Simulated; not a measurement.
# Au4Tm3Si4, r2SCAN +U: a self-consistent calculation at fixed positions

Program: an electronic-structure code (development build), plane waves with its own PAW datasets. The cell is a known structure type with other elements put in, then strained and with its atoms displaced. It was generated, and needn't be a real material.

## Input

Lengths are in Å, energies in eV and positions fractional. Keys for the starting density, mixing and convergence are left out.

```yaml
crystal:
  lattice:
    - [-0.012984, -0.029105, 4.218503]
    - [6.96253, -3.544467, 2.111722]
    - [6.969741, 3.53285, -2.155079]
  atoms:
    - { symbol: Au, position: [0.603392, 0.978222, 0.366552] }
    - { symbol: Au, position: [0.341887, 0.003947, 0.670975] }
    - { symbol: Au, position: [0.246337, 0.426276, 0.934183] }
    - { symbol: Au, position: [0.711732, 0.559117, 0.092956] }
    - { symbol: Tm, position: [0.453208, 0.401652, 0.34783] }
    - { symbol: Tm, position: [0.495393, 0.564698, 0.660714] }
    - { symbol: Tm, position: [0.044668, 0.01945, 0.971024] }
    - { symbol: Si, position: [0.185635, 0.310963, 0.685404] }
    - { symbol: Si, position: [0.770665, 0.700962, 0.350405] }
    - { symbol: Si, position: [0.038242, 0.142379, 0.230348] }
    - { symbol: Si, position: [0.047618, 0.744638, 0.817186] }
kpoints:
  mp_grid: { grid: [5, 3, 3], shift: [0.0, 0.0, 0.0] }
magnetization:
  spin_polarized: false
scf:
  occupations: { method: fermi_dirac }
hamiltonian:
  pseudopotentials: { kind: paw }
  xc: r2scan
  hubbard:
    projectors: all-electron-ortho-atomic
    sites: [{ species: Tm, l: f, u_eff: 3.15 }]
basis:
  ecutwfc: 500
```

## Result

- Free energy: -93974.9263 eV per cell, -8543.1751 eV per atom (its zero depends on the PAW datasets)
- Energy extrapolated to zero smearing: -93974.7219 eV per cell
- Valence electrons: 161
- k-points at the start of the run: 23
- Spin: not polarised

Electrons near each atom are the smooth valence density's integral over a sphere (radii in Å: Au 1.40, Tm 1.40, Si 1.40). The spheres may overlap, only waves up to 11 Å⁻¹ are summed, and the values aren't ionic charges.

| Atom | Electrons |
|---|---|
| Au 1 | 18.36 |
| Au 2 | 17.96 |
| Au 3 | 18.37 |
| Au 4 | 18.13 |
| Tm 5 | 21.00 |
| Tm 6 | 21.09 |
| Tm 7 | 20.93 |
| Si 8 | 3.63 |
| Si 9 | 3.60 |
| Si 10 | 3.99 |
| Si 11 | 4.01 |

Eigenvalues of the Hubbard occupation matrices (for one spin):

- Tm 5 4f: 0.31 0.99 1.00 1.00 1.00 1.00 1.00
- Tm 6 4f: 0.31 0.99 0.99 1.00 1.00 1.00 1.00
- Tm 7 4f: 0.34 0.99 0.99 1.00 1.00 1.00 1.00

Long-wave Fourier components of the smooth valence density, as its integral over the cell times exp(-iG·r), in electrons:

| h k l | d, Å | Re | Im |
|---|---|---|---|
| 0 1 1 | 6.966 | -13.2 | 1.45 |
| 0 1 0 | 6.293 | -12.9 | -5.12 |
| 0 0 1 | 6.285 | 6.16 | 4.26 |
| 1 0 -1 | 4.044 | 15.3 | -9.87 |
| 1 1 0 | 4.030 | 12.9 | -6.21 |
| 0 2 1 | 3.881 | 23.8 | 0.34 |
| 0 1 2 | 3.875 | 24.6 | 8.88 |
| 1 1 -1 | 3.642 | -9.91 | -17.8 |
| 1 0 0 | 3.598 | -34.1 | -14.7 |
| 0 1 -1 | 3.524 | 4.36 | -6.12 |
| 0 2 2 | 3.483 | -32.0 | -1.70 |
| 1 0 -2 | 3.233 | 20.6 | -5.00 |
| 1 2 0 | 3.221 | -1.66 | -15.8 |
| 1 -1 -1 | 3.205 | 21.0 | -2.96 |

This state isn't known to be the ground state.
